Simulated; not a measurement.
# BaTe, HSE06: a self-consistent calculation at fixed positions

Program: an electronic-structure code (development build), plane waves with its own PAW datasets. The cell is strained, with displaced atoms. It was generated, and needn't be a real material.

## Input

Lengths are in Å, energies in eV and positions fractional. Keys for the starting density, mixing and convergence are left out.

```yaml
crystal:
  lattice:
    - [0.027166, 3.534651, 3.557583]
    - [3.589886, -0.005788, 3.590537]
    - [3.579561, 3.55728, 0.004537]
  atoms:
    - { symbol: Ba, position: [0.039626, 0.979248, 0.982994] }
    - { symbol: Te, position: [0.439246, 0.53077, 0.548368] }
kpoints:
  mp_grid: { grid: [3, 3, 3], shift: [0, 0, 0] }
magnetization:
  spin_polarized: false
scf:
  occupations: { method: cold, width: 0.1679 }
hamiltonian:
  pseudopotentials: { kind: paw }
  xc: hse06
basis:
  ecutwfc: 420
```

## Result

The hybrid ran on the mesh above. Its free energy and density were then corrected to a 5×4×5 mesh, by adding the change that a PBE run showed between the two meshes.

- Free energy: -12942.5281 eV per cell, -6471.2641 eV per atom (its zero depends on the PAW datasets)
- Valence electrons: 26
- k-points at the start of the run: 14
- Spin: not polarised

Electrons near each atom are the smooth valence density's integral over a sphere (radii in Å: Ba 1.40, Te 1.40). The spheres may overlap, only waves up to 11 Å⁻¹ are summed, and the values aren't ionic charges.

| Atom | Electrons |
|---|---|
| Ba 1 | 7.33 |
| Te 2 | 14.22 |

Long-wave Fourier components of the smooth valence density, as its integral over the cell times exp(-iG·r), in electrons:

| h k l | d, Å | Re | Im |
|---|---|---|---|
| 0 1 0 | 4.134 | -6.44 | 3.00 |
| 1 1 1 | 4.125 | -6.54 | 1.32 |
| 0 0 1 | 4.118 | -6.10 | 4.15 |
| 1 0 0 | 4.083 | -5.90 | -5.74 |
| 1 1 0 | 3.572 | 15.1 | 1.52 |
| 0 1 1 | 3.571 | 13.9 | -4.17 |
| 1 0 1 | 3.549 | 15.2 | 0.22 |
| 1 2 1 | 2.539 | 9.89 | -2.13 |
| 0 1 -1 | 2.527 | 10.2 | 0.93 |
| 1 1 2 | 2.523 | 9.50 | -2.98 |
| 1 0 -1 | 2.512 | 8.23 | 4.16 |
| 1 -1 0 | 2.511 | 8.71 | 3.40 |
| 2 1 1 | 2.507 | 9.77 | 1.46 |
| 1 2 0 | 2.163 | -5.09 | 0.07 |

This state isn't known to be the ground state.
